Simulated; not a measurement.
# Pr2Fe2O2As2, r2SCAN +U: a self-consistent calculation at fixed positions

Program: an electronic-structure code (development build), plane waves with its own PAW datasets. The cell matches entry 1521789 of the Crystallography Open Database, at 1.049 times its volume per atom.

## Input

Lengths are in Å, energies in eV and positions fractional. Keys for the starting density, mixing and convergence are left out.

```yaml
crystal:
  lattice:
    - [4.04850893, 0.0, 0.0]
    - [0.0, 4.04850893, 0.0]
    - [0.0, 0.0, 8.73197849]
  atoms:
    - { symbol: Pr, position: [0.25, 0.25, 0.1399], spin: 2.0 }
    - { symbol: Pr, position: [0.75, 0.75, 0.8601], spin: -2.0 }
    - { symbol: Fe, position: [0.75, 0.25, 0.5], spin: 4.0 }
    - { symbol: Fe, position: [0.25, 0.75, 0.5], spin: -4.0 }
    - { symbol: O, position: [0.75, 0.25, 0.0], spin: 0.0 }
    - { symbol: O, position: [0.25, 0.75, 0.0], spin: 0.0 }
    - { symbol: As, position: [0.25, 0.25, 0.6565], spin: 0.0 }
    - { symbol: As, position: [0.75, 0.75, 0.3435], spin: 0.0 }
kpoints:
  mp_grid: { grid: [5, 5, 2], shift: [0.5, 0.5, 0.0] }
magnetization:
  spin_polarized: true
scf:
  occupations: { method: fermi_dirac }
hamiltonian:
  pseudopotentials: { kind: paw }
  xc: r2scan
  hubbard:
    projectors: all-electron-ortho-atomic
    sites:
      - { species: Fe, l: d, u_eff: 2.39 }
      - { species: Pr, l: f, u_eff: 2.62 }
basis:
  ecutwfc: 500
```

## Result

- Free energy: -33742.6814 eV per cell, -4217.8352 eV per atom (its zero depends on the PAW datasets)
- Energy extrapolated to zero smearing: -33742.6442 eV per cell
- Valence electrons: 100
- k-points at the start of the run: 26 (the crystal's symmetry wasn't imposed)
- Spin: collinear
- Total spin moment of the cell: about 0.0 μB

Electrons near each atom are the smooth valence density's integral over a sphere (radii in Å: Pr 1.40, Fe 1.40, O 0.95, As 1.40). The spheres may overlap, only waves up to 11 Å⁻¹ are summed, and the values aren't ionic charges. The spin moments are the program's own, from other spheres that don't overlap.

| Atom | Electrons | Spin moment, μB |
|---|---|---|
| Pr 1 | 10.41 | 1.92 |
| Pr 2 | 10.41 | -1.92 |
| Fe 3 | 15.56 | 3.02 |
| Fe 4 | 15.56 | -3.02 |
| O 5 | 5.74 | 0.00 |
| O 6 | 5.74 | 0.00 |
| As 7 | 14.37 | 0.00 |
| As 8 | 14.37 | 0.00 |

Long-wave Fourier components of the smooth valence density, as its integral over the cell times exp(-iG·r), in electrons:

| h k l | d, Å | Re | Im |
|---|---|---|---|
| 0 0 1 | 8.732 | -19.9 | 0.00 |
| 0 0 2 | 4.366 | 25.0 | 0.00 |
| 1 0 0 | 4.048 | -0.02 | 0.00 |
| 0 1 1 | 3.673 | 7.99 | 0.00 |
| 0 1 -1 | 3.673 | -7.99 | 0.00 |
| 1 0 1 | 3.673 | 8.03 | 0.00 |
| 1 0 -1 | 3.673 | -7.92 | 0.00 |
| 0 1 2 | 2.969 | -29.4 | 0.00 |
| 0 1 -2 | 2.969 | 29.4 | 0.00 |
| 1 0 2 | 2.969 | -29.4 | 0.00 |
| 1 0 -2 | 2.969 | 29.3 | 0.00 |
| 0 0 3 | 2.911 | -3.33 | 0.00 |
| 1 1 0 | 2.863 | 0.94 | 0.00 |
| 1 -1 0 | 2.863 | -0.94 | 0.00 |

A later search on this cell and these settings reached a lower state, so the state above isn't the ground state. An open f shell has many self-consistent states, and a run often ends in a higher one.
